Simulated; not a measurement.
# Ga4Y4Sn4, a composed functional: a self-consistent calculation at fixed positions

Program: an electronic-structure code (development build), plane waves with its own PAW datasets. The cell is a known structure type with other elements put in, then strained and with its atoms displaced. It was generated, and needn't be a real material.

## Input

Lengths are in Å, energies in eV and positions fractional. Keys for the starting density, mixing and convergence are left out.

```yaml
crystal:
  lattice:
    - [4.501576, -0.052416, 0.007131]
    - [-2.296182, 3.900214, 0.00782]
    - [0.029238, 0.053906, 18.287663]
  atoms:
    - { symbol: Ga, position: [0.322472, 0.65341, 0.15306] }
    - { symbol: Ga, position: [0.709131, 0.340225, 0.663208] }
    - { symbol: Ga, position: [0.287236, 0.671723, 0.330275] }
    - { symbol: Ga, position: [0.654536, 0.362206, 0.825756] }
    - { symbol: "Y", position: [0.978472, 0.966814, 0.996745] }
    - { symbol: "Y", position: [0.989517, 0.960072, 0.503274] }
    - { symbol: Sn, position: [0.331712, 0.66283, 0.607392] }
    - { symbol: Sn, position: [0.712759, 0.310453, 0.117898] }
    - { symbol: Sn, position: [0.329019, 0.652717, 0.884989] }
    - { symbol: Sn, position: [0.624989, 0.316207, 0.379488] }
    - { symbol: "Y", position: [0.98905, 0.975699, 0.255826] }
    - { symbol: "Y", position: [0.97621, 0.991456, 0.755057] }
kpoints:
  mp_grid: { grid: [5, 5, 1], shift: [0.5, 0.5, 0.0] }
magnetization:
  spin_polarized: false
scf:
  occupations: { method: fermi_dirac }
  lower_state_search: "off"
hamiltonian:
  pseudopotentials: { kind: paw }
  xc: { exchange: r2scan, correlation: pbe }
basis:
  ecutwfc: 500
```

## Result

- Free energy: -54753.6556 eV per cell, -4562.8046 eV per atom (its zero depends on the PAW datasets)
- Energy extrapolated to zero smearing: -54753.5502 eV per cell
- Valence electrons: 152
- k-points at the start of the run: 13
- Spin: not polarised

Electrons near each atom are the smooth valence density's integral over a sphere (radii in Å: Ga 1.40, Y 1.40, Sn 1.40). The spheres may overlap, only waves up to 11 Å⁻¹ are summed, and the values aren't ionic charges.

| Atom | Electrons |
|---|---|
| Ga 1 | 12.13 |
| Ga 2 | 12.04 |
| Ga 3 | 12.15 |
| Ga 4 | 12.12 |
| Y 5 | 8.67 |
| Y 6 | 8.69 |
| Sn 7 | 12.33 |
| Sn 8 | 12.37 |
| Sn 9 | 12.30 |
| Sn 10 | 12.32 |
| Y 11 | 8.84 |
| Y 12 | 8.84 |

Long-wave Fourier components of the smooth valence density, as its integral over the cell times exp(-iG·r), in electrons:

| h k l | d, Å | Re | Im |
|---|---|---|---|
| 0 0 1 | 18.287 | 0.04 | 0.02 |
| 0 0 2 | 9.144 | -17.4 | -0.42 |
| 0 0 3 | 6.096 | -0.47 | -0.11 |
| 0 0 4 | 4.572 | -34.3 | -8.90 |
| 1 -1 0 | 3.932 | -17.0 | -0.72 |
| 0 1 0 | 3.873 | -15.4 | 3.74 |
| 1 0 0 | 3.853 | -7.95 | 1.29 |
| 1 -1 -1 | 3.844 | -5.72 | -0.30 |
| 1 -1 1 | 3.844 | 6.45 | 9.10 |
| 0 1 1 | 3.794 | 5.71 | -2.60 |
| 0 1 -1 | 3.785 | -8.09 | 3.29 |
| 1 0 1 | 3.774 | -9.81 | -0.19 |
| 1 0 -1 | 3.765 | 11.5 | 2.10 |
| 0 0 5 | 3.658 | -1.81 | 7.33 |

This state isn't known to be the ground state.
